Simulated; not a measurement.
# Ag, a composed functional: a self-consistent calculation at fixed positions

Program: an electronic-structure code (development build), plane waves with its own PAW datasets. The system is an isolated atom, molecule or cluster in a periodic box.

## Input

Lengths are in Å, energies in eV and positions fractional. Keys for the starting density, mixing and convergence are left out.

```yaml
crystal:
  lattice:
    - [8.558894, 0.0, 0.0]
    - [0.0, 9.422803, 0.0]
    - [0.0, 0.0, 11.688807]
  atoms:
    - { symbol: Ag, position: [0.12381, 0.024515, 0.619636] }
kpoints:
  mp_grid: { grid: [1, 1, 1], shift: [0.0, 0.0, 0.0] }
magnetization:
  spin_polarized: false
scf:
  occupations: { method: fermi_dirac, width: 0.0589 }
  lower_state_search: "off"
hamiltonian:
  pseudopotentials: { kind: paw }
  xc:
    exchange: { pbe: { weight: 1.0, kappa: 0.781, mu: 0.2511 } }
    correlation: pbe
basis:
  ecutwfc: 420
```

## Result

- Free energy: -7611.6634 eV per cell, -7611.6634 eV per atom (its zero depends on the PAW datasets)
- Energy extrapolated to zero smearing: -7611.6226 eV per cell
- Valence electrons: 19
- k-points at the start of the run: 1
- Spin: not polarised

Electrons near each atom are the smooth valence density's integral over a sphere (radii in Å: Ag 1.40). The spheres may overlap, only waves up to 11 Å⁻¹ are summed, and the values aren't ionic charges.

| Atom | Electrons |
|---|---|
| Ag 1 | 17.79 |

Long-wave Fourier components of the smooth valence density, as its integral over the cell times exp(-iG·r), in electrons:

| h k l | d, Å | Re | Im |
|---|---|---|---|
| 0 0 1 | 11.689 | -13.4 | 12.6 |
| 0 1 0 | 9.423 | 17.9 | -2.78 |
| 1 0 0 | 8.559 | 12.8 | -12.6 |
| 0 1 1 | 7.336 | -10.8 | 13.8 |
| 0 1 -1 | 7.336 | -14.5 | -9.89 |
| 1 0 1 | 6.906 | -0.72 | 17.4 |
| 1 0 -1 | 6.906 | -17.4 | 0.46 |
| 1 1 0 | 6.335 | 10.2 | -13.8 |
| 1 -1 0 | 6.335 | 13.9 | -10.0 |
| 0 0 2 | 5.844 | 1.13 | -16.8 |
| 1 1 1 | 5.570 | 1.87 | 16.5 |
| 1 1 -1 | 5.570 | -16.4 | 2.99 |
| 1 -1 1 | 5.570 | -3.23 | 16.3 |
| 1 -1 -1 | 5.570 | -16.5 | -2.12 |

This state isn't known to be the ground state.
